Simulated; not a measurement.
# SnCdMn2N, PBEsol: a self-consistent calculation at fixed positions

Program: an electronic-structure code (development build), plane waves with its own PAW datasets. The cell is a crystal's, with a point defect. It was generated, and needn't be a real material.

## Input

Lengths are in Å, energies in eV and positions fractional. Keys for the starting density, mixing and convergence are left out.

```yaml
crystal:
  lattice:
    - [4.191339, -4.4e-05, -0.001435]
    - [-4.4e-05, 4.190084, -7.0e-05]
    - [-0.001435, -7.0e-05, 4.191398]
  atoms:
    - { symbol: Sn, position: [0.981318, 0.03223, 0.992154] }
    - { symbol: Cd, position: [0.005934, 0.476267, 0.49895] }
    - { symbol: Mn, position: [0.50946, 0.966612, 0.494981] }
    - { symbol: Mn, position: [0.478696, 0.46441, 0.043467] }
    - { symbol: "N", position: [0.484731, 0.489912, 0.487422] }
kpoints:
  mp_grid: { grid: [4, 4, 4], shift: [0.0, 0.0, 0.0] }
magnetization:
  spin_polarized: false
scf:
  occupations: { method: fermi_dirac }
  lower_state_search: "off"
hamiltonian:
  pseudopotentials: { kind: paw }
  xc: pbesol
basis:
  ecutwfc: 420
```

## Result

- Free energy: -22246.8918 eV per cell, -4449.3784 eV per atom (its zero depends on the PAW datasets)
- Energy extrapolated to zero smearing: -22246.7740 eV per cell
- Valence electrons: 69
- k-points at the start of the run: 36
- Spin: not polarised

Electrons near each atom are the smooth valence density's integral over a sphere (radii in Å: Sn 1.40, Cd 1.40, Mn 1.40, N 1.02). The spheres may overlap, only waves up to 11 Å⁻¹ are summed, and the values aren't ionic charges.

| Atom | Electrons |
|---|---|
| Sn 1 | 12.35 |
| Cd 2 | 19.17 |
| Mn 3 | 14.56 |
| Mn 4 | 14.76 |
| N 5 | 4.96 |

Long-wave Fourier components of the smooth valence density, as its integral over the cell times exp(-iG·r), in electrons:

| h k l | d, Å | Re | Im |
|---|---|---|---|
| 0 0 1 | 4.191 | -10.2 | -3.65 |
| 1 0 0 | 4.191 | -2.20 | -0.67 |
| 0 1 0 | 4.190 | -9.70 | -4.88 |
| 1 0 -1 | 2.965 | -1.21 | -3.94 |
| 0 1 -1 | 2.963 | 5.03 | -7.00 |
| 1 -1 0 | 2.963 | -1.86 | 6.98 |
| 0 1 1 | 2.963 | 4.01 | -0.67 |
| 1 1 0 | 2.963 | -2.56 | 0.44 |
| 1 0 1 | 2.963 | -2.09 | 3.48 |
| 1 1 -1 | 2.420 | 31.1 | 6.45 |
| 1 -1 -1 | 2.420 | 32.0 | -1.31 |
| 1 -1 1 | 2.419 | 31.5 | -5.28 |
| 1 1 1 | 2.419 | 32.8 | 2.81 |
| 0 0 2 | 2.096 | 32.0 | -2.64 |

This state isn't known to be the ground state.
